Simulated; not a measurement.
# Ru2O6La2, PBE +U: a self-consistent calculation at fixed positions

Program: an electronic-structure code (development build), plane waves with its own PAW datasets. The cell is a known structure type with other elements put in, at an estimated volume. It was generated, and needn't be a real material.

## Input

Lengths are in Å, energies in eV and positions fractional. Keys for the starting density, mixing and convergence are left out.

```yaml
crystal:
  lattice:
    - [0.0, 4.2075716, 4.2075716]
    - [4.2075716, 0.0, 4.2075716]
    - [4.2075716, 4.2075716, 0.0]
  atoms:
    - { symbol: Ru, position: [0.0, 0.0, 0.0], spin: 2.0 }
    - { symbol: Ru, position: [0.5, 0.5, 0.5], spin: -2.0 }
    - { symbol: O, position: [0.75, 0.25, 0.25] }
    - { symbol: O, position: [0.25, 0.75, 0.75] }
    - { symbol: O, position: [0.25, 0.75, 0.25] }
    - { symbol: O, position: [0.75, 0.25, 0.75] }
    - { symbol: O, position: [0.25, 0.25, 0.75] }
    - { symbol: O, position: [0.75, 0.75, 0.25] }
    - { symbol: La, position: [0.25, 0.25, 0.25] }
    - { symbol: La, position: [0.75, 0.75, 0.75] }
kpoints:
  mp_grid: { grid: [4, 4, 4], shift: [0.0, 0.0, 0.0] }
magnetization:
  spin_polarized: true
scf:
  occupations: { method: fermi_dirac }
hamiltonian:
  pseudopotentials: { kind: paw }
  xc: pbe
  hubbard:
    sites: [{ species: Ru, l: d, u_eff: 3.67 }]
    projectors: all-electron-ortho-atomic
basis:
  ecutwfc: 420
```

## Result

- Free energy: -27659.9445 eV per cell, -2765.9944 eV per atom (its zero depends on the PAW datasets)
- Energy extrapolated to zero smearing: -27659.9412 eV per cell
- Valence electrons: 90
- k-points at the start of the run: 36 (the crystal's symmetry wasn't imposed)
- Spin: collinear
- Total spin moment of the cell: about -2.0 μB

Electrons near each atom are the smooth valence density's integral over a sphere (radii in Å: Ru 1.40, O 0.95, La 1.40). The spheres may overlap, only waves up to 11 Å⁻¹ are summed, and the values aren't ionic charges. The spin moments are the program's own, from other spheres that don't overlap.

| Atom | Electrons | Spin moment, μB |
|---|---|---|
| Ru 1 | 15.11 | -0.67 |
| Ru 2 | 15.11 | -0.67 |
| O 3 | 5.61 | -0.04 |
| O 4 | 5.61 | -0.04 |
| O 5 | 5.61 | -0.03 |
| O 6 | 5.61 | -0.03 |
| O 7 | 5.60 | -0.04 |
| O 8 | 5.60 | -0.04 |
| La 9 | 7.94 | 0.00 |
| La 10 | 7.94 | 0.00 |

Long-wave Fourier components of the smooth valence density, as the integral over the cell of the density times exp(-iG·r), in electrons:

| h k l | d, Å | Re | Im |
|---|---|---|---|
| 0 0 1 | 4.859 | 0.02 | 0.00 |
| 1 0 0 | 4.859 | -0.02 | 0.00 |
| 0 1 1 | 4.208 | 22.3 | 0.00 |
| 1 0 1 | 4.208 | 22.2 | 0.00 |
| 1 1 0 | 4.208 | 22.3 | 0.00 |
| 0 1 -1 | 2.975 | 17.7 | 0.00 |
| 1 0 -1 | 2.975 | 17.8 | 0.00 |
| 1 1 2 | 2.975 | 17.7 | 0.00 |
| 1 2 1 | 2.975 | 17.6 | 0.00 |
| 1 -1 0 | 2.975 | 17.7 | 0.00 |
| 2 1 1 | 2.975 | 17.7 | 0.00 |
| 0 1 2 | 2.537 | 0.07 | 0.00 |
| 0 2 1 | 2.537 | -0.05 | 0.00 |
| 1 0 2 | 2.537 | 0.12 | 0.00 |

This state isn't known to be the ground state.
